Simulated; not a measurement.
# Cu4O2, revPBE: a self-consistent calculation at fixed positions

Program: an electronic-structure code (development build), plane waves with its own PAW datasets. The cell is a known structure type with other elements put in, at an estimated volume. It was generated, and needn't be a real material.

## Input

Lengths are in Å, energies in eV and positions fractional. Keys for the starting density, mixing and convergence are left out.

```yaml
crystal:
  lattice:
    - [0.0, 3.296023, 3.296023]
    - [3.296023, 0.0, 3.296023]
    - [3.296023, 3.296023, 0.0]
  atoms:
    - { symbol: Cu, position: [0.625, 0.625, 0.625] }
    - { symbol: Cu, position: [0.125, 0.625, 0.625] }
    - { symbol: Cu, position: [0.625, 0.625, 0.125] }
    - { symbol: Cu, position: [0.625, 0.125, 0.625] }
    - { symbol: O, position: [0.0, 0.0, 0.0] }
    - { symbol: O, position: [0.25, 0.25, 0.25] }
kpoints:
  mp_grid: { grid: [5, 5, 5], shift: [0.0, 0.0, 0.0] }
magnetization:
  spin_polarized: false
scf:
  occupations: { method: fermi_dirac }
  lower_state_search: "off"
hamiltonian:
  pseudopotentials: { kind: paw }
  xc: revpbe
basis:
  ecutwfc: 420
```

## Result

- Free energy: -27643.2962 eV per cell, -4607.2160 eV per atom (its zero depends on the PAW datasets)
- Energy extrapolated to zero smearing: -27643.2308 eV per cell
- Valence electrons: 88
- k-points at the start of the run: 10
- Spin: not polarised

Electrons near each atom are the smooth valence density's integral over a sphere (radii in Å: Cu 1.40, O 0.95). The spheres may overlap, only waves up to 11 Å⁻¹ are summed, and the values aren't ionic charges.

| Atom | Electrons |
|---|---|
| Cu 1 | 18.61 |
| Cu 2 | 18.61 |
| Cu 3 | 18.61 |
| Cu 4 | 18.61 |
| O 5 | 5.28 |
| O 6 | 5.28 |

Long-wave Fourier components of the smooth valence density, as its integral over the cell times exp(-iG·r), in electrons:

| h k l | d, Å | Re | Im |
|---|---|---|---|
| 0 0 1 | 3.806 | -17.5 | 17.5 |
| 0 1 0 | 3.806 | -17.5 | 17.5 |
| 1 0 0 | 3.806 | -17.5 | 17.5 |
| 1 1 1 | 3.806 | -17.5 | -17.5 |
| 1 2 1 | 2.331 | 7.16 | 0.00 |
| 2 1 1 | 2.331 | 7.16 | 0.00 |
| 0 1 -1 | 2.331 | 7.16 | 0.00 |
| 1 0 -1 | 2.331 | 7.16 | 0.00 |
| 1 1 2 | 2.331 | 7.16 | 0.00 |
| 1 -1 0 | 2.331 | 7.16 | 0.00 |
| 0 1 2 | 1.988 | 18.9 | 18.9 |
| 0 2 1 | 1.988 | 18.9 | 18.9 |
| 1 0 2 | 1.988 | 18.9 | 18.9 |
| 1 1 -1 | 1.988 | 18.9 | -18.9 |

This state isn't known to be the ground state.
